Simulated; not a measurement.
# PdHO, r2SCAN: a self-consistent calculation at fixed positions

Program: an electronic-structure code (development build), plane waves with its own PAW datasets. The system is an isolated atom, molecule or cluster in a periodic box.

## Input

Lengths are in Å, energies in eV and positions fractional. Keys for the starting density, mixing and convergence are left out.

```yaml
crystal:
  lattice:
    - [12.906475, 0.0, 0.0]
    - [0.0, 12.906475, 0.0]
    - [0.0, 0.0, 12.906475]
  atoms:
    - { symbol: Pd, position: [0.5, 0.5, 0.5], spin: 1 }
    - { symbol: H, position: [0.5, 0.5, 0.619799948] }
    - { symbol: O, position: [0.5, 0.5, 0.363025713] }
kpoints:
  mp_grid: { grid: [1, 1, 1], shift: [0.0, 0.0, 0.0] }
magnetization:
  spin_polarized: true
scf:
  occupations: { method: fermi_dirac }
hamiltonian:
  pseudopotentials: { kind: paw }
  xc: r2scan
total_charge: -1
basis:
  ecutwfc: 500
```

## Result

- Free energy: -7567.1792 eV per cell, -2522.3931 eV per atom (its zero depends on the PAW datasets)
- Energy extrapolated to zero smearing: -7567.1735 eV per cell
- Valence electrons: 26
- k-points at the start of the run: 1
- Spin: collinear
- Total spin moment of the cell: about 2.0 μB

Electrons near each atom are the smooth valence density's integral over a sphere (radii in Å: Pd 1.40, H 0.66, O 0.95). The spheres may overlap, only waves up to 11 Å⁻¹ are summed, and the values aren't ionic charges. The spin moments are the program's own, from other spheres that don't overlap.

| Atom | Electrons | Spin moment, μB |
|---|---|---|
| Pd 1 | 17.69 | 0.57 |
| H 2 | 0.75 | 0.00 |
| O 3 | 5.52 | 0.83 |

Long-wave Fourier components of the smooth valence density, as its integral over the cell times exp(-iG·r), in electrons:

| h k l | d, Å | Re | Im |
|---|---|---|---|
| 0 0 1 | 12.906 | -22.7 | -3.84 |
| 0 1 0 | 12.906 | -25.2 | 0.00 |
| 1 0 0 | 12.906 | -25.2 | 0.00 |
| 0 1 1 | 9.126 | 22.0 | 3.78 |
| 0 1 -1 | 9.126 | 22.0 | -3.78 |
| 1 0 1 | 9.126 | 22.0 | 3.78 |
| 1 0 -1 | 9.126 | 22.0 | -3.78 |
| 1 1 0 | 9.126 | 24.5 | 0.00 |
| 1 -1 0 | 9.126 | 24.5 | 0.00 |
| 1 1 1 | 7.452 | -21.4 | -3.71 |
| 1 1 -1 | 7.452 | -21.4 | 3.71 |
| 1 -1 1 | 7.452 | -21.4 | -3.71 |
| 1 -1 -1 | 7.452 | -21.4 | 3.71 |
| 0 0 2 | 6.453 | 15.4 | 4.56 |

This state isn't known to be the ground state.
